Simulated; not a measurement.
# NaCrS2, PBE: a self-consistent calculation at fixed positions

Program: an electronic-structure code (development build), plane waves with its own PAW datasets. The cell is a known structure type with other elements put in, then strained and with its atoms displaced. It was generated, and needn't be a real material.

## Input

Lengths are in Å, energies in eV and positions fractional. Keys for the starting density, mixing and convergence are left out.

```yaml
crystal:
  lattice:
    - [1.761341, 3.051502, -0.019058]
    - [-1.759916, 3.050679, 0.002577]
    - [-0.039577, -2.051259, 6.387133]
  atoms:
    - { symbol: Na, position: [0.559232, 0.505572, 0.492613] }
    - { symbol: Cr, position: [0.028995, 0.022947, 0.01396] }
    - { symbol: S, position: [0.290443, 0.34977, 0.8069] }
    - { symbol: S, position: [0.706512, 0.726093, 0.182434] }
kpoints:
  mp_grid: { grid: [6, 6, 3], shift: [0.0, 0.5, 0.0] }
magnetization:
  spin_polarized: false
scf:
  occupations: { method: gaussian, width: 0.0498 }
  lower_state_search: "off"
hamiltonian:
  pseudopotentials: { kind: paw }
  xc: pbe
basis:
  ecutwfc: 420
```

## Result

- Free energy: -6670.4609 eV per cell, -1667.6152 eV per atom (its zero depends on the PAW datasets)
- Energy extrapolated to zero smearing: -6670.4572 eV per cell
- Valence electrons: 35
- k-points at the start of the run: 54
- Spin: not polarised

Electrons near each atom are the smooth valence density's integral over a sphere (radii in Å: Na 1.40, Cr 1.40, S 1.32). The spheres may overlap, only waves up to 11 Å⁻¹ are summed, and the values aren't ionic charges.

| Atom | Electrons |
|---|---|
| Na 1 | 8.33 |
| Cr 2 | 13.75 |
| S 3 | 5.43 |
| S 4 | 5.59 |

Long-wave Fourier components of the smooth valence density, as the integral over the cell of the density times exp(-iG·r), in electrons:

| h k l | d, Å | Re | Im |
|---|---|---|---|
| 0 0 1 | 6.381 | 8.23 | -1.34 |
| 0 0 2 | 3.191 | 12.1 | -1.35 |
| 1 1 -1 | 3.016 | 4.55 | 0.32 |
| 0 1 0 | 3.015 | 0.67 | -0.64 |
| 1 0 0 | 3.006 | 1.65 | 0.70 |
| 1 0 -1 | 2.918 | 10.1 | -3.45 |
| 1 1 0 | 2.902 | 10.8 | -4.68 |
| 0 1 -1 | 2.899 | 10.9 | 0.34 |
| 0 1 1 | 2.581 | 17.1 | -2.39 |
| 1 1 -2 | 2.579 | 17.5 | -5.37 |
| 1 0 1 | 2.557 | 16.8 | -4.07 |
| 1 0 -2 | 2.401 | 0.98 | 2.70 |
| 1 1 1 | 2.380 | -1.05 | -0.55 |
| 0 1 -2 | 2.376 | 0.79 | 1.37 |

This state isn't known to be the ground state. Spin polarisation was switched off, and a magnetic state may lie much lower.
